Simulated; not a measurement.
# Pd5Cl2Al, PBE: a self-consistent calculation at fixed positions

Program: an electronic-structure code (development build), plane waves with its own PAW datasets. The cell is a known structure type with other elements put in, then strained and with its atoms displaced. It was generated, and needn't be a real material.

## Input

Lengths are in Å, energies in eV and positions fractional. Keys for the starting density, mixing and convergence are left out.

```yaml
crystal:
  lattice:
    - [-0.014147, 3.715809, 0.009201]
    - [3.738769, -0.014147, -0.003915]
    - [1.87176, 1.828625, -9.051574]
  atoms:
    - { symbol: Pd, position: [0.982825, 0.019617, 0.006083] }
    - { symbol: Cl, position: [0.154426, 0.172225, 0.635921] }
    - { symbol: Cl, position: [0.869828, 0.842459, 0.369286] }
    - { symbol: Pd, position: [0.568458, 0.029254, 0.83351] }
    - { symbol: Pd, position: [0.089792, 0.575279, 0.834412] }
    - { symbol: Pd, position: [0.422604, 0.906917, 0.192205] }
    - { symbol: Pd, position: [0.918603, 0.414863, 0.16215] }
    - { symbol: Al, position: [0.45221, 0.493222, 0.980204] }
kpoints:
  mp_grid: { grid: [5, 5, 2], shift: [0.5, 0.5, 0.0] }
magnetization:
  spin_polarized: false
scf:
  occupations: { method: fermi_dirac, width: 0.0145 }
  lower_state_search: "off"
hamiltonian:
  pseudopotentials: { kind: paw }
  xc: pbe
basis:
  ecutwfc: 420
```

## Result

- Free energy: -37558.6228 eV per cell, -4694.8279 eV per atom (its zero depends on the PAW datasets)
- Energy extrapolated to zero smearing: -37558.6188 eV per cell
- Valence electrons: 107
- k-points at the start of the run: 26
- Spin: not polarised

Electrons near each atom are the smooth valence density's integral over a sphere (radii in Å: Pd 1.40, Cl 1.28, Al 1.40). The spheres may overlap, only waves up to 11 Å⁻¹ are summed, and the values aren't ionic charges.

| Atom | Electrons |
|---|---|
| Pd 1 | 18.43 |
| Cl 2 | 6.21 |
| Cl 3 | 6.26 |
| Pd 4 | 17.95 |
| Pd 5 | 18.02 |
| Pd 6 | 17.68 |
| Pd 7 | 17.90 |
| Al 8 | 3.77 |

Long-wave Fourier components of the smooth valence density, as its integral over the cell times exp(-iG·r), in electrons:

| h k l | d, Å | Re | Im |
|---|---|---|---|
| 0 0 1 | 9.054 | 43.0 | -1.20 |
| 0 0 2 | 4.527 | -16.8 | 1.97 |
| 0 1 1 | 3.663 | 11.1 | -1.06 |
| 0 1 0 | 3.660 | 17.4 | 2.29 |
| 1 0 0 | 3.643 | 16.6 | -0.61 |
| 1 0 1 | 3.636 | 16.2 | 1.04 |
| 0 1 2 | 3.181 | -3.08 | -2.38 |
| 0 1 -1 | 3.175 | 4.60 | -0.34 |
| 1 0 -1 | 3.171 | 4.33 | 2.08 |
| 1 0 2 | 3.157 | 11.9 | -0.03 |
| 0 0 3 | 3.018 | -27.8 | 3.40 |
| 1 -1 0 | 2.646 | -25.4 | 7.14 |
| 1 1 1 | 2.626 | -24.7 | -4.37 |
| 0 1 3 | 2.604 | 11.8 | -1.08 |

This state isn't known to be the ground state.
